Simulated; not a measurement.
# Rh3BTm, PBE: a self-consistent calculation at fixed positions

Program: an electronic-structure code (development build), plane waves with its own PAW datasets. The cell is a known structure type with other elements put in, at an estimated volume. It was generated, and needn't be a real material.

## Input

Lengths are in Å, energies in eV and positions fractional. Keys for the starting density, mixing and convergence are left out.

```yaml
crystal:
  lattice:
    - [4.112531, 0.0, 0.0]
    - [0.0, 4.112531, 0.0]
    - [0.0, 0.0, 4.112531]
  atoms:
    - { symbol: Rh, position: [0.0, 0.5, 0.5] }
    - { symbol: Rh, position: [0.5, 0.0, 0.5] }
    - { symbol: Rh, position: [0.5, 0.5, 0.0] }
    - { symbol: B, position: [0.5, 0.5, 0.5] }
    - { symbol: Tm, position: [0.0, 0.0, 0.0] }
kpoints:
  mp_grid: { grid: [5, 5, 5], shift: [0.0, 0.0, 0.0] }
magnetization:
  spin_polarized: false
scf:
  occupations: { method: gaussian, width: 0.1716 }
  lower_state_search: "off"
hamiltonian:
  pseudopotentials: { kind: paw }
  xc: pbe
basis:
  ecutwfc: 420
```

## Result

- Free energy: -32278.6680 eV per cell, -6455.7336 eV per atom (its zero depends on the PAW datasets)
- Energy extrapolated to zero smearing: -32278.5077 eV per cell
- Valence electrons: 77
- k-points at the start of the run: 10
- Spin: not polarised

Electrons near each atom are the smooth valence density's integral over a sphere (radii in Å: Rh 1.40, B 1.15, Tm 1.40). The spheres may overlap, only waves up to 11 Å⁻¹ are summed, and the values aren't ionic charges.

| Atom | Electrons |
|---|---|
| Rh 1 | 16.56 |
| Rh 2 | 16.56 |
| Rh 3 | 16.56 |
| B 4 | 3.64 |
| Tm 5 | 21.04 |

Long-wave Fourier components of the smooth valence density, as its integral over the cell times exp(-iG·r), in electrons:

| h k l | d, Å | Re | Im |
|---|---|---|---|
| 0 0 1 | 4.112 | 3.24 | 0.00 |
| 0 1 0 | 4.112 | 3.24 | 0.00 |
| 1 0 0 | 4.112 | 3.24 | 0.00 |
| 0 1 1 | 2.908 | 6.30 | 0.00 |
| 0 1 -1 | 2.908 | 6.30 | 0.00 |
| 1 0 1 | 2.908 | 6.30 | 0.00 |
| 1 0 -1 | 2.908 | 6.30 | 0.00 |
| 1 1 0 | 2.908 | 6.30 | 0.00 |
| 1 -1 0 | 2.908 | 6.30 | 0.00 |
| 1 1 1 | 2.374 | 37.8 | 0.00 |
| 1 1 -1 | 2.374 | 37.8 | 0.00 |
| 1 -1 1 | 2.374 | 37.8 | 0.00 |
| 1 -1 -1 | 2.374 | 37.8 | 0.00 |
| 0 0 2 | 2.056 | 33.2 | 0.00 |

This state isn't known to be the ground state.
